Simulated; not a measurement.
# Hf2Zn4, PBE: a self-consistent calculation at fixed positions

Program: an electronic-structure code (development build), plane waves with its own PAW datasets. The cell is strained, with displaced atoms. It was generated, and needn't be a real material.

## Input

Lengths are in Å, energies in eV and positions fractional. Keys for the starting density, mixing and convergence are left out.

```yaml
crystal:
  lattice:
    - [-0.027323, 3.61603, 3.516849]
    - [3.623978, 0.003445, 3.486081]
    - [3.598213, 3.559496, 0.029211]
  atoms:
    - { symbol: Hf, position: [0.988757, 0.01406, 0.010521] }
    - { symbol: Hf, position: [0.293653, 0.263152, 0.209564] }
    - { symbol: Zn, position: [0.56701, 0.533715, 0.698793] }
    - { symbol: Zn, position: [0.09243, 0.714918, 0.591153] }
    - { symbol: Zn, position: [0.613603, 0.671302, 0.065344] }
    - { symbol: Zn, position: [0.584498, 0.088031, 0.703846] }
kpoints:
  mp_grid: { grid: [4, 5, 5], shift: [0.5, 0.5, 0.0] }
magnetization:
  spin_polarized: false
scf:
  occupations: { method: fermi_dirac }
  lower_state_search: "off"
hamiltonian:
  pseudopotentials: { kind: paw }
  xc: pbe
basis:
  ecutwfc: 420
```

## Result

- Free energy: -44715.6860 eV per cell, -7452.6143 eV per atom (its zero depends on the PAW datasets)
- Energy extrapolated to zero smearing: -44715.6084 eV per cell
- Valence electrons: 100
- k-points at the start of the run: 50
- Spin: not polarised

Electrons near each atom are the smooth valence density's integral over a sphere (radii in Å: Hf 1.40, Zn 1.40). The spheres may overlap, only waves up to 11 Å⁻¹ are summed, and the values aren't ionic charges.

| Atom | Electrons |
|---|---|
| Hf 1 | 24.10 |
| Hf 2 | 24.28 |
| Zn 3 | 12.08 |
| Zn 4 | 11.75 |
| Zn 5 | 12.12 |
| Zn 6 | 12.29 |

Long-wave Fourier components of the smooth valence density, as its integral over the cell times exp(-iG·r), in electrons:

| h k l | d, Å | Re | Im |
|---|---|---|---|
| 1 0 0 | 4.160 | -1.63 | -8.48 |
| 1 1 1 | 4.119 | 5.06 | 7.53 |
| 0 1 0 | 4.111 | 10.8 | -7.31 |
| 0 0 1 | 4.073 | 20.6 | -1.26 |
| 0 1 1 | 3.624 | -0.51 | -6.08 |
| 1 0 1 | 3.585 | -11.0 | -0.93 |
| 1 1 0 | 3.486 | 5.56 | 8.68 |
| 1 -1 0 | 2.568 | 31.9 | -4.96 |
| 1 1 2 | 2.530 | 30.3 | -7.04 |
| 2 1 1 | 2.521 | 31.5 | -8.36 |
| 1 0 -1 | 2.513 | 23.9 | 7.48 |
| 1 2 1 | 2.512 | 31.9 | -19.6 |
| 0 1 -1 | 2.479 | 26.8 | -4.49 |
| 1 -1 -1 | 2.188 | 23.6 | 27.1 |

This state isn't known to be the ground state.
